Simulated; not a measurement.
# Na2Cr2As2, a composed functional: a self-consistent calculation at fixed positions

Program: an electronic-structure code (development build), plane waves with its own PAW datasets. The cell is a known structure type with other elements put in, at an estimated volume. It was generated, and needn't be a real material.

## Input

Lengths are in Å, energies in eV and positions fractional. Keys for the starting density, mixing and convergence are left out.

```yaml
crystal:
  lattice:
    - [3.869821, 0.0, 0.0]
    - [-1.93491, 3.351366, 0.0]
    - [0.0, 0.0, 9.064701]
  atoms:
    - { symbol: Na, position: [0.0, 0.0, 0.0] }
    - { symbol: Na, position: [0.0, 0.0, 0.5] }
    - { symbol: Cr, position: [0.3333, 0.6667, 0.75] }
    - { symbol: Cr, position: [0.6666, 0.3333, 0.25] }
    - { symbol: As, position: [0.3333, 0.6667, 0.25] }
    - { symbol: As, position: [0.6666, 0.3333, 0.75] }
kpoints:
  mp_grid: { grid: [3, 3, 1], shift: [0, 0, 0] }
magnetization:
  spin_polarized: false
scf:
  occupations: { method: fermi_dirac }
hamiltonian:
  pseudopotentials: { kind: paw }
  xc: { preset: r2scan0, exx: 0.053 }
basis:
  ecutwfc: 500
```

## Result

The hybrid ran on the mesh above. Its free energy and density were then corrected to a 5×5×2 mesh, by adding the change that an r2SCAN run showed between the two meshes.

- Free energy: -19466.3907 eV per cell, -3244.3984 eV per atom (its zero depends on the PAW datasets)
- Valence electrons: 76
- k-points at the start of the run: 4
- Spin: not polarised

Electrons near each atom are the smooth valence density's integral over a sphere (radii in Å: Na 1.40, Cr 1.40, As 1.40). The spheres may overlap, only waves up to 11 Å⁻¹ are summed, and the values aren't ionic charges.

| Atom | Electrons |
|---|---|
| Na 1 | 8.32 |
| Na 2 | 8.32 |
| Cr 3 | 13.73 |
| Cr 4 | 13.73 |
| As 5 | 14.63 |
| As 6 | 14.63 |

Long-wave Fourier components of the smooth valence density, as its integral over the cell times exp(-iG·r), in electrons:

| h k l | d, Å | Re | Im |
|---|---|---|---|
| 0 0 2 | 4.532 | -32.6 | 0.00 |
| 0 1 0 | 3.351 | -7.00 | 0.00 |
| 1 0 0 | 3.351 | -7.01 | -0.01 |
| 1 -1 0 | 3.351 | -7.01 | -0.01 |
| 0 1 1 | 3.143 | 1.28 | 0.00 |
| 0 1 -1 | 3.143 | -1.28 | 0.00 |
| 1 0 1 | 3.143 | -1.28 | 0.00 |
| 1 0 -1 | 3.143 | 1.28 | 0.00 |
| 1 -1 1 | 3.143 | 1.28 | 0.00 |
| 1 -1 -1 | 3.143 | -1.28 | 0.00 |
| 0 1 2 | 2.695 | 30.8 | 0.00 |
| 0 1 -2 | 2.695 | 30.8 | 0.00 |
| 1 0 2 | 2.695 | 30.8 | 0.01 |
| 1 0 -2 | 2.695 | 30.8 | 0.01 |

This state isn't known to be the ground state.
